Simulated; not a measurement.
# SrTeMgPtEuSn, LDA +U: a self-consistent calculation at fixed positions

Program: an electronic-structure code (development build), plane waves with its own PAW datasets. The cell is a stack of two films. It was generated, and needn't be a real material.

## Input

Lengths are in Å, energies in eV and positions fractional. Keys for the starting density, mixing and convergence are left out.

```yaml
crystal:
  lattice:
    - [4.752735, 0.027928, 0.053507]
    - [2.400554, 4.156283, 0.00377]
    - [0.093949, -0.046599, 8.474358]
  atoms:
    - { symbol: Sr, position: [0.018043, 0.025823, 0.328815] }
    - { symbol: Te, position: [0.2796, 0.396969, 0.155926] }
    - { symbol: Mg, position: [0.761079, 0.293091, 0.63796] }
    - { symbol: Pt, position: [0.46431, 0.986008, 0.530327] }
    - { symbol: Eu, position: [0.122377, 0.680711, 0.768331], spin: 7.0 }
    - { symbol: Sn, position: [0.441855, 0.008211, 0.91341] }
kpoints:
  mp_grid: { grid: [5, 4, 2], shift: [0.5, 0.0, 0.5] }
magnetization:
  spin_polarized: true
scf:
  occupations: { method: fermi_dirac }
  lower_state_search: "off"
hamiltonian:
  pseudopotentials: { kind: paw }
  xc: lda
  hubbard:
    projectors: all-electron-ortho-atomic
    sites: [{ species: Eu, l: f, u_eff: 3.99 }]
basis:
  ecutwfc: 420
```

## Result

- Free energy: -38864.3169 eV per cell, -6477.3861 eV per atom (its zero depends on the PAW datasets)
- Energy extrapolated to zero smearing: -38864.2541 eV per cell
- Valence electrons: 85
- k-points at the start of the run: 20
- Spin: collinear
- Total spin moment of the cell: about 7.3 μB

Electrons near each atom are the smooth valence density's integral over a sphere (radii in Å: Sr 1.40, Te 1.40, Mg 1.40, Pt 1.40, Eu 1.40, Sn 1.40). The spheres may overlap, only waves up to 11 Å⁻¹ are summed, and the values aren't ionic charges. The spin moments are the program's own, from other spheres that don't overlap.

| Atom | Electrons | Spin moment, μB |
|---|---|---|
| Sr 1 | 8.22 | 0.00 |
| Te 2 | 14.28 | 0.01 |
| Mg 3 | 9.10 | 0.03 |
| Pt 4 | 16.94 | 0.00 |
| Eu 5 | 15.02 | 6.80 |
| Sn 6 | 12.40 | 0.03 |

Eigenvalues of the Hubbard occupation matrices (spin up; spin down):

- Eu 5 4f: 0.97 0.98 0.98 0.98 0.99 0.99 0.99; 0.00 0.00 0.00 0.00 0.00 0.00 0.00

Long-wave Fourier components of the smooth valence density, as its integral over the cell times exp(-iG·r), in electrons:

| h k l | d, Å | Re | Im |
|---|---|---|---|
| 0 0 1 | 8.472 | -5.75 | 12.5 |
| 0 0 2 | 4.236 | -3.77 | -6.84 |
| 1 1 0 | 4.143 | -10.4 | 10.4 |
| 0 1 0 | 4.142 | 13.4 | -4.12 |
| 1 0 0 | 4.101 | -9.50 | -19.4 |
| 1 1 1 | 3.743 | -5.04 | 12.1 |
| 0 1 -1 | 3.738 | -0.37 | -2.22 |
| 1 0 1 | 3.728 | -3.80 | -13.5 |
| 0 1 1 | 3.705 | -22.2 | 4.64 |
| 1 1 -1 | 3.701 | -5.68 | 8.98 |
| 1 0 -1 | 3.655 | 6.67 | -9.89 |
| 1 0 2 | 2.984 | -20.0 | 9.42 |
| 1 1 2 | 2.983 | -12.7 | -16.7 |
| 0 1 -2 | 2.978 | 30.9 | -19.0 |

This state isn't known to be the ground state.
